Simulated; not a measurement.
# Co2, a composed functional +U: a self-consistent calculation at fixed positions

Program: an electronic-structure code (development build), plane waves with its own PAW datasets. The cell is a known structure type with other elements put in, at an estimated volume. It was generated, and needn't be a real material.

## Input

Lengths are in Å, energies in eV and positions fractional. Keys for the starting density, mixing and convergence are left out.

```yaml
crystal:
  lattice:
    - [2.521474, 0.0, 0.0]
    - [-1.260732, 2.183663, 0.0]
    - [0.0, 0.0, 3.99282]
  atoms:
    - { symbol: Co, position: [0.33333, 0.66667, 0.25], spin: 3.0 }
    - { symbol: Co, position: [0.66666, 0.33333, 0.75], spin: -3.0 }
kpoints:
  mp_grid: { grid: [8, 8, 5], shift: [0.0, 0.0, 0.0] }
magnetization:
  spin_polarized: true
scf:
  occupations: { method: cold, width: 0.0622 }
hamiltonian:
  pseudopotentials: { kind: paw }
  xc: { exchange: r2scan, correlation: pbe }
  hubbard:
    projectors: all-electron-ortho-atomic
    sites: [{ species: Co, l: d, u_eff: 4.06 }]
basis:
  ecutwfc: 500
```

## Result

- Free energy: -10258.2263 eV per cell, -5129.1131 eV per atom (its zero depends on the PAW datasets)
- Energy extrapolated to zero smearing: -10258.2263 eV per cell
- Valence electrons: 34
- k-points at the start of the run: 162 (the crystal's symmetry wasn't imposed)
- Spin: collinear
- Total spin moment of the cell: about 0.0 μB

Electrons near each atom are the smooth valence density's integral over a sphere (radii in Å: Co 1.39). The spheres may overlap, only waves up to 11 Å⁻¹ are summed, and the values aren't ionic charges. The spin moments are the program's own, from other spheres that don't overlap.

| Atom | Electrons | Spin moment, μB |
|---|---|---|
| Co 1 | 17.06 | 1.90 |
| Co 2 | 17.06 | -1.90 |

Long-wave Fourier components of the smooth valence density, as its integral over the cell times exp(-iG·r), in electrons:

| h k l | d, Å | Re | Im |
|---|---|---|---|
| 1 0 0 | 2.184 | -10.3 | 0.00 |
| 0 1 0 | 2.184 | -10.3 | 0.00 |
| 1 -1 0 | 2.184 | -10.3 | 0.00 |
| 0 0 2 | 1.996 | -19.2 | 0.00 |
| 1 0 1 | 1.916 | -16.0 | 0.00 |
| 1 0 -1 | 1.916 | 16.0 | 0.00 |
| 0 1 1 | 1.916 | 16.0 | 0.00 |
| 0 1 -1 | 1.916 | -16.0 | 0.00 |
| 1 -1 1 | 1.916 | 16.0 | 0.00 |
| 1 -1 -1 | 1.916 | -16.0 | 0.00 |
| 1 0 2 | 1.473 | 6.97 | 0.00 |
| 1 0 -2 | 1.473 | 6.97 | 0.00 |
| 0 1 2 | 1.473 | 6.97 | 0.00 |
| 0 1 -2 | 1.473 | 6.97 | 0.00 |

A later search on this cell and these settings reached a state 14 meV per atom lower, so the state above isn't the ground state.
